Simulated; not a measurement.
# Bi3Ge3As, r2SCAN: a self-consistent calculation at fixed positions

Program: an electronic-structure code (development build), plane waves with its own PAW datasets. The cell is a known structure type with other elements put in, then strained and with its atoms displaced. It was generated, and needn't be a real material.

## Input

Lengths are in Å, energies in eV and positions fractional. Keys for the starting density, mixing and convergence are left out.

```yaml
crystal:
  lattice:
    - [4.715391, 2.951435, 2.21537]
    - [-4.608916, 2.741933, 2.245592]
    - [-0.128197, -5.759251, 2.309853]
  atoms:
    - { symbol: Bi, position: [0.218474, 0.209441, 0.567899] }
    - { symbol: Bi, position: [0.516171, 0.192113, 0.185099] }
    - { symbol: Bi, position: [0.230022, 0.592792, 0.251546] }
    - { symbol: Ge, position: [0.664651, 0.629773, 0.007029] }
    - { symbol: Ge, position: [0.067701, 0.641565, 0.674078] }
    - { symbol: Ge, position: [0.64832, 0.029398, 0.670958] }
    - { symbol: As, position: [0.752532, 0.750553, 0.775664] }
kpoints:
  mp_grid: { grid: [4, 4, 4], shift: [0.5, 0.0, 0.5] }
magnetization:
  spin_polarized: false
scf:
  occupations: { method: gaussian, width: 0.0145 }
  lower_state_search: "off"
hamiltonian:
  pseudopotentials: { kind: paw }
  xc: r2scan
basis:
  ecutwfc: 500
```

## Result

- Free energy: -54999.7435 eV per cell, -7857.1062 eV per atom (its zero depends on the PAW datasets)
- Energy extrapolated to zero smearing: -54999.7432 eV per cell
- Valence electrons: 102
- k-points at the start of the run: 32
- Spin: not polarised

Electrons near each atom are the smooth valence density's integral over a sphere (radii in Å: Bi 1.40, Ge 1.40, As 1.40). The spheres may overlap, only waves up to 11 Å⁻¹ are summed, and the values aren't ionic charges.

| Atom | Electrons |
|---|---|
| Bi 1 | 12.76 |
| Bi 2 | 12.70 |
| Bi 3 | 12.76 |
| Ge 4 | 13.45 |
| Ge 5 | 12.81 |
| Ge 6 | 13.18 |
| As 7 | 15.08 |

Long-wave Fourier components of the smooth valence density, as its integral over the cell times exp(-iG·r), in electrons:

| h k l | d, Å | Re | Im |
|---|---|---|---|
| 0 0 1 | 5.368 | -3.36 | 15.9 |
| 1 0 0 | 5.221 | -10.1 | 6.02 |
| 0 1 0 | 5.171 | -6.63 | 13.0 |
| 1 0 -1 | 4.980 | 7.53 | 6.97 |
| 0 1 -1 | 4.790 | 6.05 | 2.21 |
| 1 -1 0 | 4.659 | 3.70 | -2.08 |
| 1 1 -1 | 3.599 | 5.17 | 10.5 |
| 1 -1 -1 | 3.575 | 12.6 | -15.5 |
| 1 -1 1 | 3.465 | 7.73 | 2.36 |
| 0 1 1 | 3.152 | -23.6 | 18.9 |
| 1 1 0 | 3.130 | -25.8 | 20.8 |
| 1 0 1 | 3.124 | -28.3 | 26.3 |
| 1 0 -2 | 2.970 | 2.62 | -3.75 |
| 0 1 -2 | 2.897 | 6.41 | -4.02 |

This state isn't known to be the ground state.
